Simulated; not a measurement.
# Sm2Cr4Ag2, a composed functional: a self-consistent calculation at fixed positions

Program: an electronic-structure code (development build), plane waves with its own PAW datasets. The cell is a known structure type with other elements put in, at an estimated volume. It was generated, and needn't be a real material.

## Input

Lengths are in Å, energies in eV and positions fractional. Keys for the starting density, mixing and convergence are left out.

```yaml
crystal:
  lattice:
    - [0.0, 3.759274, 0.0]
    - [3.759274, 0.0, 0.0]
    - [1.879637, 1.879637, -9.513735]
  atoms:
    - { symbol: Sm, position: [0.117, 0.117, 0.766] }
    - { symbol: Sm, position: [0.883, 0.883, 0.234] }
    - { symbol: Cr, position: [0.342, 0.342, 0.316] }
    - { symbol: Cr, position: [0.658, 0.658, 0.684] }
    - { symbol: Ag, position: [0.75, 0.25, 0.5] }
    - { symbol: Ag, position: [0.25, 0.75, 0.5] }
    - { symbol: Cr, position: [0.5, 0.0, 0.0] }
    - { symbol: Cr, position: [0.0, 0.5, 0.0] }
kpoints:
  mp_grid: { grid: [5, 5, 2], shift: [0.0, 0.0, 0.5] }
magnetization:
  spin_polarized: false
scf:
  occupations: { method: gaussian, width: 0.1034 }
  lower_state_search: "off"
hamiltonian:
  pseudopotentials: { kind: paw }
  xc: { exchange: rpw86, correlation: pbe }
basis:
  ecutwfc: 420
```

## Result

- Free energy: -45472.8055 eV per cell, -5684.1007 eV per atom (its zero depends on the PAW datasets)
- Energy extrapolated to zero smearing: -45472.7122 eV per cell
- Valence electrons: 126
- k-points at the start of the run: 15
- Spin: not polarised

Electrons near each atom are the smooth valence density's integral over a sphere (radii in Å: Sm 1.40, Cr 1.40, Ag 1.40). The spheres may overlap, only waves up to 11 Å⁻¹ are summed, and the values aren't ionic charges.

| Atom | Electrons |
|---|---|
| Sm 1 | 14.04 |
| Sm 2 | 14.04 |
| Cr 3 | 13.54 |
| Cr 4 | 13.54 |
| Ag 5 | 18.55 |
| Ag 6 | 18.55 |
| Cr 7 | 13.26 |
| Cr 8 | 13.26 |

Long-wave Fourier components of the smooth valence density, as its integral over the cell times exp(-iG·r), in electrons:

| h k l | d, Å | Re | Im |
|---|---|---|---|
| 0 0 1 | 9.514 | -17.3 | 0.00 |
| 0 0 2 | 4.757 | 15.6 | 0.00 |
| 0 1 0 | 3.688 | 3.80 | 0.00 |
| 0 1 1 | 3.688 | 3.80 | 0.00 |
| 1 0 0 | 3.688 | 3.80 | 0.00 |
| 1 0 1 | 3.688 | 3.80 | 0.00 |
| 0 1 2 | 3.234 | 8.47 | 0.00 |
| 0 1 -1 | 3.234 | 8.47 | 0.00 |
| 1 0 2 | 3.234 | 8.47 | 0.00 |
| 1 0 -1 | 3.234 | 8.47 | 0.00 |
| 0 0 3 | 3.171 | 6.33 | 0.00 |
| 0 1 3 | 2.674 | -17.4 | 0.00 |
| 0 1 -2 | 2.674 | -17.4 | 0.00 |
| 1 0 3 | 2.674 | -17.4 | 0.00 |

This state isn't known to be the ground state.
